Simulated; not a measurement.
# CsCl, r2SCAN: a self-consistent calculation at fixed positions

Program: an electronic-structure code (development build), plane waves with its own PAW datasets. The cell matches entry 9009743 of the Crystallography Open Database, at 1.027 times its volume per atom.

## Input

Lengths are in Å, energies in eV and positions fractional. Keys for the starting density, mixing and convergence are left out.

```yaml
crystal:
  lattice:
    - [4.151617, 0.0, 0.0]
    - [0.0, 4.151617, 0.0]
    - [0.0, 0.0, 4.151617]
  atoms:
    - { symbol: Cs, position: [0.0, 0.0, 0.0] }
    - { symbol: Cl, position: [0.5, 0.5, 0.5] }
kpoints:
  mp_grid: { grid: [4, 4, 4], shift: [0.5, 0.5, 0.5] }
magnetization:
  spin_polarized: false
scf:
  occupations: { method: fermi_dirac }
  lower_state_search: "off"
hamiltonian:
  pseudopotentials: { kind: paw }
  xc: r2scan
basis:
  ecutwfc: 500
```

## Result

- Free energy: -6773.9387 eV per cell, -3386.9694 eV per atom (its zero depends on the PAW datasets)
- Energy extrapolated to zero smearing: -6773.9387 eV per cell
- Valence electrons: 16
- k-points at the start of the run: 4
- Spin: not polarised

Electrons near each atom are the smooth valence density's integral over a sphere (radii in Å: Cs 1.40, Cl 1.28). The spheres may overlap, only waves up to 11 Å⁻¹ are summed, and the values aren't ionic charges.

| Atom | Electrons |
|---|---|
| Cs 1 | 6.68 |
| Cl 2 | 6.22 |

Long-wave Fourier components of the smooth valence density, as its integral over the cell times exp(-iG·r), in electrons:

| h k l | d, Å | Re | Im |
|---|---|---|---|
| 0 0 1 | 4.152 | -0.21 | 0.00 |
| 0 1 0 | 4.152 | -0.21 | 0.00 |
| 1 0 0 | 4.152 | -0.21 | 0.00 |
| 0 1 1 | 2.936 | 6.29 | 0.00 |
| 0 1 -1 | 2.936 | 6.29 | 0.00 |
| 1 0 1 | 2.936 | 6.29 | 0.00 |
| 1 0 -1 | 2.936 | 6.29 | 0.00 |
| 1 1 0 | 2.936 | 6.29 | 0.00 |
| 1 -1 0 | 2.936 | 6.29 | 0.00 |
| 1 1 1 | 2.397 | -0.66 | 0.00 |
| 1 1 -1 | 2.397 | -0.66 | 0.00 |
| 1 -1 1 | 2.397 | -0.66 | 0.00 |
| 1 -1 -1 | 2.397 | -0.66 | 0.00 |
| 0 0 2 | 2.076 | 2.30 | 0.00 |

This state isn't known to be the ground state.
